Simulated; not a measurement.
# O8P2In2, PBE: a self-consistent calculation at fixed positions

Program: an electronic-structure code (development build), plane waves with its own PAW datasets. The cell is strained, with displaced atoms. It was generated, and needn't be a real material.

## Input

Lengths are in Å, energies in eV and positions fractional. Keys for the starting density, mixing and convergence are left out.

```yaml
crystal:
  lattice:
    - [2.566289, 3.930415, -0.034833]
    - [2.69301, -4.016091, -0.018555]
    - [0.068063, 0.014031, -6.664282]
  atoms:
    - { symbol: O, position: [0.705338, 0.767786, 0.746658] }
    - { symbol: O, position: [0.285348, 0.235968, 0.244926] }
    - { symbol: O, position: [0.752847, 0.717272, 0.23742] }
    - { symbol: O, position: [0.230772, 0.276505, 0.762354] }
    - { symbol: P, position: [0.34749, 0.640289, 0.755671] }
    - { symbol: P, position: [0.629498, 0.360538, 0.265989] }
    - { symbol: In, position: [0.999544, 0.016396, 0.005917] }
    - { symbol: In, position: [0.991287, 0.997969, 0.497621] }
    - { symbol: O, position: [0.236628, 0.784234, 0.925289] }
    - { symbol: O, position: [0.781699, 0.266351, 0.429062] }
    - { symbol: O, position: [0.783769, 0.258044, 0.05115] }
    - { symbol: O, position: [0.258983, 0.766144, 0.560919] }
kpoints:
  mp_grid: { grid: [4, 4, 3], shift: [0.5, 0.0, 0.5] }
magnetization:
  spin_polarized: false
scf:
  occupations: { method: fermi_dirac }
  lower_state_search: "off"
hamiltonian:
  pseudopotentials: { kind: paw }
  xc: pbe
basis:
  ecutwfc: 420
```

## Result

- Free energy: -17247.5800 eV per cell, -1437.2983 eV per atom (its zero depends on the PAW datasets)
- Energy extrapolated to zero smearing: -17247.5800 eV per cell
- Valence electrons: 84
- k-points at the start of the run: 24
- Spin: not polarised

Electrons near each atom are the smooth valence density's integral over a sphere (radii in Å: O 0.95, P 1.39, In 1.40). The spheres may overlap, only waves up to 11 Å⁻¹ are summed, and the values aren't ionic charges.

| Atom | Electrons |
|---|---|
| O 1 | 5.94 |
| O 2 | 6.00 |
| O 3 | 5.88 |
| O 4 | 5.87 |
| P 5 | 9.31 |
| P 6 | 9.18 |
| In 7 | 12.27 |
| In 8 | 11.77 |
| O 9 | 5.99 |
| O 10 | 6.02 |
| O 11 | 5.84 |
| O 12 | 5.92 |

Long-wave Fourier components of the smooth valence density, as the integral over the cell of the density times exp(-iG·r), in electrons:

| h k l | d, Å | Re | Im |
|---|---|---|---|
| 0 0 1 | 6.663 | 0.87 | -0.05 |
| 0 1 0 | 4.450 | 15.6 | -0.96 |
| 1 0 0 | 4.320 | 16.0 | 0.12 |
| 1 -1 0 | 3.972 | 16.1 | 1.56 |
| 0 1 1 | 3.726 | -10.8 | -0.76 |
| 0 1 -1 | 3.676 | 11.9 | -2.47 |
| 1 0 1 | 3.657 | 12.3 | -1.15 |
| 1 0 -1 | 3.593 | -10.3 | 0.26 |
| 1 -1 1 | 3.419 | -7.29 | -1.26 |
| 1 -1 -1 | 3.405 | 9.02 | 1.18 |
| 0 0 2 | 3.332 | 6.66 | 1.01 |
| 0 1 2 | 2.686 | 17.7 | -1.42 |
| 1 0 2 | 2.663 | 18.5 | 1.12 |
| 0 1 -2 | 2.648 | 14.3 | -0.82 |

This state isn't known to be the ground state.
